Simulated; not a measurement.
# Ti2Cl4, r2SCAN with spin-orbit coupling: a self-consistent calculation at fixed positions

Program: an electronic-structure code (development build), plane waves with its own PAW datasets. The cell matches entry 9009121 of the Crystallography Open Database, at 0.995 times its volume per atom.

## Input

Lengths are in Å, energies in eV and positions fractional. Keys for the starting density, mixing and convergence are left out.

```yaml
crystal:
  lattice:
    - [7.110296, 0.0, 0.0]
    - [-1.777574, 3.078852, 0.0]
    - [0.0, 0.0, 5.865345]
  atoms:
    - { symbol: Ti, position: [0.0, 0.0, 0.0], spin: 1, spin_axis: [0.0, 0.0, 1.0] }
    - { symbol: Ti, position: [0.5, 0.0, 0.0], spin: 1, spin_axis: [0.0, 0.0, 1.0] }
    - { symbol: Cl, position: [0.166665, 0.66667, 0.25] }
    - { symbol: Cl, position: [0.666665, 0.66667, 0.25] }
    - { symbol: Cl, position: [0.333335, 0.33333, 0.75] }
    - { symbol: Cl, position: [0.833335, 0.33333, 0.75] }
kpoints:
  mp_grid: { grid: [3, 6, 3], shift: [0.5, 0.0, 0.0] }
magnetization:
  noncollinear: true
  spin_orbit: true
scf:
  occupations: { method: fermi_dirac }
hamiltonian:
  pseudopotentials: { kind: paw_fr }
  xc: r2scan
total_charge: 2
basis:
  ecutwfc: 500
```

## Result

- Free energy: -9364.5198 eV per cell, -1560.7533 eV per atom (its zero depends on the PAW datasets)
- Energy extrapolated to zero smearing: -9364.4662 eV per cell
- Valence electrons: 50
- k-points at the start of the run: 20
- Spin: spinor wavefunctions
- Total spin moment of the cell: about (0.0, 0.0, 2.0) μB

Electrons near each atom are the smooth valence density's integral over a sphere (radii in Å: Ti 1.40, Cl 1.28). The spheres may overlap, only waves up to 11 Å⁻¹ are summed, and the values aren't ionic charges. The spin moments are the program's own, under a smooth weight round each atom that overlaps its neighbours', so an atom can show some of a neighbour's spin and they needn't add up to the total.

| Atom | Electrons | Spin moment (x, y, z), μB |
|---|---|---|
| Ti 1 | 10.43 | 0.00, 0.00, 0.80 |
| Ti 2 | 10.43 | 0.00, 0.00, 0.80 |
| Cl 3 | 6.13 | 0.00, 0.00, 0.01 |
| Cl 4 | 6.13 | 0.00, 0.00, 0.01 |
| Cl 5 | 6.13 | 0.00, 0.00, 0.01 |
| Cl 6 | 6.13 | 0.00, 0.00, 0.01 |

Long-wave Fourier components of the smooth valence density, as its integral over the cell times exp(-iG·r), in electrons:

| h k l | d, Å | Re | Im |
|---|---|---|---|
| 0 0 1 | 5.865 | 20.0 | 0.00 |
| 2 -1 0 | 3.079 | 7.36 | 0.00 |
| 0 1 0 | 3.079 | 7.36 | 0.00 |
| 2 0 0 | 3.079 | 7.32 | 0.00 |
| 0 0 2 | 2.933 | 0.78 | 0.00 |
| 2 -1 1 | 2.726 | 23.4 | 0.00 |
| 2 -1 -1 | 2.726 | 2.82 | 0.00 |
| 0 1 1 | 2.726 | 23.4 | 0.00 |
| 0 1 -1 | 2.726 | 2.82 | 0.00 |
| 2 0 1 | 2.726 | 2.75 | 0.00 |
| 2 0 -1 | 2.726 | 23.4 | 0.00 |
| 2 -1 2 | 2.123 | 14.0 | 0.00 |
| 2 -1 -2 | 2.123 | 13.5 | 0.00 |
| 0 1 2 | 2.123 | 14.0 | 0.00 |

A later search on this cell and these settings reached a lower state, so the state above isn't the ground state.
